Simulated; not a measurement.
# Rh, r2SCAN: a self-consistent calculation at fixed positions

Program: an electronic-structure code (development build), plane waves with its own PAW datasets. The system is an isolated atom, molecule or cluster in a periodic box.

## Input

Lengths are in Å, energies in eV and positions fractional. Keys for the starting density, mixing and convergence are left out.

```yaml
crystal:
  lattice:
    - [11.106226, 0.0, 0.0]
    - [0.0, 11.427225, 0.0]
    - [0.0, 0.0, 10.966371]
  atoms:
    - { symbol: Rh, position: [0.5, 0.5, 0.5], spin: 3.0 }
kpoints:
  mp_grid: { grid: [1, 1, 1], shift: [0.0, 0.0, 0.0] }
magnetization:
  spin_polarized: true
scf:
  occupations: { method: fermi_dirac, width: 0.0266 }
hamiltonian:
  pseudopotentials: { kind: paw }
  xc: r2scan
basis:
  ecutwfc: 500
```

## Result

- Free energy: -6409.8331 eV per cell, -6409.8331 eV per atom (its zero depends on the PAW datasets)
- Energy extrapolated to zero smearing: -6409.8331 eV per cell
- Valence electrons: 17
- k-points at the start of the run: 1 (the crystal's symmetry wasn't imposed)
- Spin: collinear
- Total spin moment of the cell: about 3.0 μB

Electrons near each atom are the smooth valence density's integral over a sphere (radii in Å: Rh 1.40). The spheres may overlap, only waves up to 11 Å⁻¹ are summed, and the values aren't ionic charges. The spin moments are the program's own, from other spheres that don't overlap.

| Atom | Electrons | Spin moment, μB |
|---|---|---|
| Rh 1 | 15.59 | 3.00 |

Long-wave Fourier components of the smooth valence density, as its integral over the cell times exp(-iG·r), in electrons:

| h k l | d, Å | Re | Im |
|---|---|---|---|
| 0 1 0 | 11.427 | -16.4 | 0.00 |
| 1 0 0 | 11.106 | -16.3 | 0.00 |
| 0 0 1 | 10.966 | -16.3 | 0.00 |
| 1 1 0 | 7.964 | 15.7 | 0.00 |
| 1 -1 0 | 7.964 | 15.7 | 0.00 |
| 0 1 1 | 7.912 | 15.7 | 0.00 |
| 0 1 -1 | 7.912 | 15.7 | 0.00 |
| 1 0 1 | 7.803 | 15.7 | 0.00 |
| 1 0 -1 | 7.803 | 15.7 | 0.00 |
| 1 1 1 | 6.444 | -15.1 | 0.00 |
| 1 1 -1 | 6.444 | -15.1 | 0.00 |
| 1 -1 1 | 6.444 | -15.1 | 0.00 |
| 1 -1 -1 | 6.444 | -15.1 | 0.00 |
| 0 2 0 | 5.714 | 14.7 | 0.00 |

This state isn't known to be the ground state.
